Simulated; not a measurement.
# Bi2Cd3Cl8Se2, r2SCAN: a self-consistent calculation at fixed positions

Program: an electronic-structure code (development build), plane waves with its own PAW datasets. The cell is a known structure type with other elements put in, at an estimated volume. It was generated, and needn't be a real material.

## Input

Lengths are in Å, energies in eV and positions fractional. Keys for the starting density, mixing and convergence are left out.

```yaml
crystal:
  lattice:
    - [0.0, 7.441068, 0.0]
    - [6.519434, -3.720534, 0.0]
    - [4.184756, 0.0, -8.342216]
  atoms:
    - { symbol: Bi, position: [0.12713, 0.25426, 0.57378] }
    - { symbol: Bi, position: [0.87287, 0.74574, 0.42622] }
    - { symbol: Cd, position: [0.5, 0.5, 0.0] }
    - { symbol: Cd, position: [0.0, 0.5, 0.0] }
    - { symbol: Cd, position: [0.5, 0.0, 0.0] }
    - { symbol: Cl, position: [0.7562, 0.0, 0.5] }
    - { symbol: Cl, position: [0.2438, 0.0, 0.5] }
    - { symbol: Cl, position: [0.45995, 0.3861, 0.71297] }
    - { symbol: Cl, position: [0.07385, 0.6139, 0.28703] }
    - { symbol: Cl, position: [0.54005, 0.6139, 0.28703] }
    - { symbol: Cl, position: [0.92615, 0.3861, 0.71297] }
    - { symbol: Cl, position: [0.95081, 0.90162, 0.8506] }
    - { symbol: Cl, position: [0.04919, 0.09838, 0.1494] }
    - { symbol: Se, position: [0.62487, 0.24974, 0.1249] }
    - { symbol: Se, position: [0.37513, 0.75026, 0.8751] }
kpoints:
  mp_grid: { grid: [3, 3, 2], shift: [0.0, 0.5, 0.5] }
magnetization:
  spin_polarized: false
scf:
  occupations: { method: fermi_dirac, width: 0.1029 }
  lower_state_search: "off"
hamiltonian:
  pseudopotentials: { kind: paw }
  xc: r2scan
basis:
  ecutwfc: 500
```

## Result

- Free energy: -69266.2444 eV per cell, -4617.7496 eV per atom (its zero depends on the PAW datasets)
- Energy extrapolated to zero smearing: -69266.2444 eV per cell
- Valence electrons: 178
- k-points at the start of the run: 6
- Spin: not polarised

Electrons near each atom are the smooth valence density's integral over a sphere (radii in Å: Bi 1.40, Cd 1.40, Cl 1.28, Se 1.40). The spheres may overlap, only waves up to 11 Å⁻¹ are summed, and the values aren't ionic charges.

| Atom | Electrons |
|---|---|
| Bi 1 | 12.50 |
| Bi 2 | 12.50 |
| Cd 3 | 18.78 |
| Cd 4 | 18.78 |
| Cd 5 | 18.78 |
| Cl 6 | 6.20 |
| Cl 7 | 6.20 |
| Cl 8 | 6.20 |
| Cl 9 | 6.20 |
| Cl 10 | 6.20 |
| Cl 11 | 6.20 |
| Cl 12 | 6.22 |
| Cl 13 | 6.22 |
| Se 14 | 15.30 |
| Se 15 | 15.30 |

Long-wave Fourier components of the smooth valence density, as its integral over the cell times exp(-iG·r), in electrons:

| h k l | d, Å | Re | Im |
|---|---|---|---|
| 0 0 1 | 8.342 | 42.4 | 0.00 |
| 0 1 1 | 6.278 | -19.1 | 0.00 |
| 1 0 0 | 6.272 | -10.2 | 0.00 |
| 1 -1 0 | 6.272 | -10.2 | 0.00 |
| 0 1 0 | 5.827 | -14.5 | 0.00 |
| 1 0 1 | 5.720 | -23.6 | 0.00 |
| 1 -1 -1 | 5.720 | -23.6 | 0.00 |
| 1 0 -1 | 4.517 | -53.0 | 0.00 |
| 1 -1 1 | 4.517 | -53.0 | 0.00 |
| 0 1 2 | 4.471 | -50.2 | 0.00 |
| 0 0 2 | 4.171 | 49.1 | 0.00 |
| 0 1 -1 | 4.008 | -15.4 | 0.00 |
| 1 0 2 | 3.939 | -4.33 | 0.00 |
| 1 -1 -2 | 3.939 | -4.33 | 0.00 |

This state isn't known to be the ground state.
